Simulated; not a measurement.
# S4Na2Ti2, PBE: a self-consistent calculation at fixed positions

Program: an electronic-structure code (development build), plane waves with its own PAW datasets. The cell is a known structure type with other elements put in, at an estimated volume. It was generated, and needn't be a real material.

## Input

Lengths are in Å, energies in eV and positions fractional. Keys for the starting density, mixing and convergence are left out.

```yaml
crystal:
  lattice:
    - [0.0, 0.0, 5.468598]
    - [6.329396, 0.0, 0.0]
    - [3.164698, 5.483789, -2.734299]
  atoms:
    - { symbol: S, position: [0.865, 0.085, 0.23] }
    - { symbol: S, position: [0.635, 0.915, 0.77] }
    - { symbol: S, position: [0.135, 0.315, 0.77] }
    - { symbol: S, position: [0.365, 0.685, 0.23] }
    - { symbol: Na, position: [0.28, 0.72, 0.56] }
    - { symbol: Na, position: [0.72, 0.28, 0.44] }
    - { symbol: Ti, position: [0.0, 0.0, 0.0], spin: 1.0 }
    - { symbol: Ti, position: [0.5, 0.0, 0.0], spin: 1.0 }
kpoints:
  mp_grid: { grid: [4, 4, 4], shift: [0.0, 0.0, 0.0] }
magnetization:
  spin_polarized: true
scf:
  occupations: { method: fermi_dirac }
hamiltonian:
  pseudopotentials: { kind: paw }
  xc: pbe
basis:
  ecutwfc: 420
```

## Result

- Free energy: -11589.0822 eV per cell, -1448.6353 eV per atom (its zero depends on the PAW datasets)
- Energy extrapolated to zero smearing: -11589.0152 eV per cell
- Valence electrons: 66
- k-points at the start of the run: 18
- Spin: collinear
- Total spin moment of the cell: about 0.4 μB

Electrons near each atom are the smooth valence density's integral over a sphere (radii in Å: S 1.32, Na 1.40, Ti 1.40). The spheres may overlap, only waves up to 11 Å⁻¹ are summed, and the values aren't ionic charges. The spin moments are the program's own, from other spheres that don't overlap.

| Atom | Electrons | Spin moment, μB |
|---|---|---|
| S 1 | 5.55 | -0.01 |
| S 2 | 5.55 | -0.01 |
| S 3 | 5.55 | -0.01 |
| S 4 | 5.55 | -0.01 |
| Na 5 | 8.43 | 0.00 |
| Na 6 | 8.43 | 0.00 |
| Ti 7 | 11.55 | 0.12 |
| Ti 8 | 11.53 | 0.12 |

Long-wave Fourier components of the smooth valence density, as its integral over the cell times exp(-iG·r), in electrons:

| h k l | d, Å | Re | Im |
|---|---|---|---|
| 0 0 1 | 5.484 | 7.72 | 0.00 |
| 0 1 0 | 5.482 | 21.5 | 0.00 |
| 0 1 1 | 5.482 | 21.5 | 0.00 |
| 1 0 0 | 4.894 | -2.84 | 0.00 |
| 1 0 -1 | 4.894 | -2.84 | 0.00 |
| 1 1 0 | 4.138 | 14.8 | 0.00 |
| 1 -1 -1 | 4.138 | 14.8 | 0.00 |
| 1 1 1 | 3.303 | -12.8 | -11.8 |
| 1 1 -1 | 3.303 | -12.8 | 11.8 |
| 1 -1 0 | 3.303 | -12.8 | 11.8 |
| 1 -1 -2 | 3.303 | -12.8 | -11.8 |
| 0 1 2 | 3.166 | 20.4 | 0.00 |
| 0 1 -1 | 3.166 | 20.4 | 0.00 |
| 0 2 1 | 3.165 | 19.6 | 0.00 |

This state isn't known to be the ground state.
